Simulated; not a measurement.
# Sb6Tl2Pb2, a composed functional: a self-consistent calculation at fixed positions

Program: an electronic-structure code (development build), plane waves with its own PAW datasets. The cell is a known structure type with other elements put in, then strained and with its atoms displaced. It was generated, and needn't be a real material.

## Input

Lengths are in Å, energies in eV and positions fractional. Keys for the starting density, mixing and convergence are left out.

```yaml
crystal:
  lattice:
    - [4.19555, -0.025945, -0.005723]
    - [2.139525, -6.770794, -0.078279]
    - [0.014673, -0.120151, -10.901365]
  atoms:
    - { symbol: Sb, position: [0.919579, 0.171794, 0.739305] }
    - { symbol: Sb, position: [0.075203, 0.836661, 0.246054] }
    - { symbol: Tl, position: [0.280962, 0.497341, 0.736402] }
    - { symbol: Tl, position: [0.718629, 0.499392, 0.242089] }
    - { symbol: Sb, position: [0.621328, 0.724164, 0.949098] }
    - { symbol: Sb, position: [0.326675, 0.305135, 0.440599] }
    - { symbol: Sb, position: [0.337291, 0.302799, 0.061567] }
    - { symbol: Sb, position: [0.598957, 0.720003, 0.569511] }
    - { symbol: Pb, position: [0.010576, 0.017712, 0.99527] }
    - { symbol: Pb, position: [0.959954, 0.97805, 0.498488] }
kpoints:
  mp_grid: { grid: [5, 3, 2], shift: [0.5, 0.5, 0.0] }
magnetization:
  spin_polarized: false
scf:
  occupations: { method: fermi_dirac, width: 0.1391 }
  lower_state_search: "off"
hamiltonian:
  pseudopotentials: { kind: paw }
  xc:
    exchange: { pbe: { weight: 1.0, kappa: 1.106, mu: 0.1158 } }
    correlation: pbesol
basis:
  ecutwfc: 420
```

## Result

- Free energy: -84466.4668 eV per cell, -8446.6467 eV per atom (its zero depends on the PAW datasets)
- Energy extrapolated to zero smearing: -84466.2210 eV per cell
- Valence electrons: 144
- k-points at the start of the run: 16
- Spin: not polarised

Electrons near each atom are the smooth valence density's integral over a sphere (radii in Å: Sb 1.40, Tl 1.40, Pb 1.40). The spheres may overlap, only waves up to 11 Å⁻¹ are summed, and the values aren't ionic charges.

| Atom | Electrons |
|---|---|
| Sb 1 | 12.99 |
| Sb 2 | 12.98 |
| Tl 3 | 11.28 |
| Tl 4 | 11.27 |
| Sb 5 | 12.95 |
| Sb 6 | 12.91 |
| Sb 7 | 12.97 |
| Sb 8 | 13.04 |
| Pb 9 | 12.17 |
| Pb 10 | 12.17 |

Long-wave Fourier components of the smooth valence density, as its integral over the cell times exp(-iG·r), in electrons:

| h k l | d, Å | Re | Im |
|---|---|---|---|
| 0 0 1 | 10.899 | -0.50 | 0.15 |
| 0 1 0 | 6.756 | 1.13 | 0.83 |
| 0 1 1 | 5.800 | 4.66 | -0.09 |
| 0 1 -1 | 5.686 | -3.50 | -2.36 |
| 0 0 2 | 5.450 | 12.9 | -6.57 |
| 0 1 2 | 4.288 | 19.6 | 4.07 |
| 0 1 -2 | 4.197 | 17.8 | -1.44 |
| 1 1 0 | 4.021 | 15.0 | -0.66 |
| 1 0 0 | 3.993 | 7.14 | -2.96 |
| 1 1 1 | 3.783 | 6.02 | -3.75 |
| 1 1 -1 | 3.761 | -8.17 | -6.18 |
| 1 0 -1 | 3.754 | 4.60 | 1.56 |
| 1 0 1 | 3.744 | -4.72 | -2.63 |
| 0 0 3 | 3.633 | 4.96 | 0.57 |

This state isn't known to be the ground state.
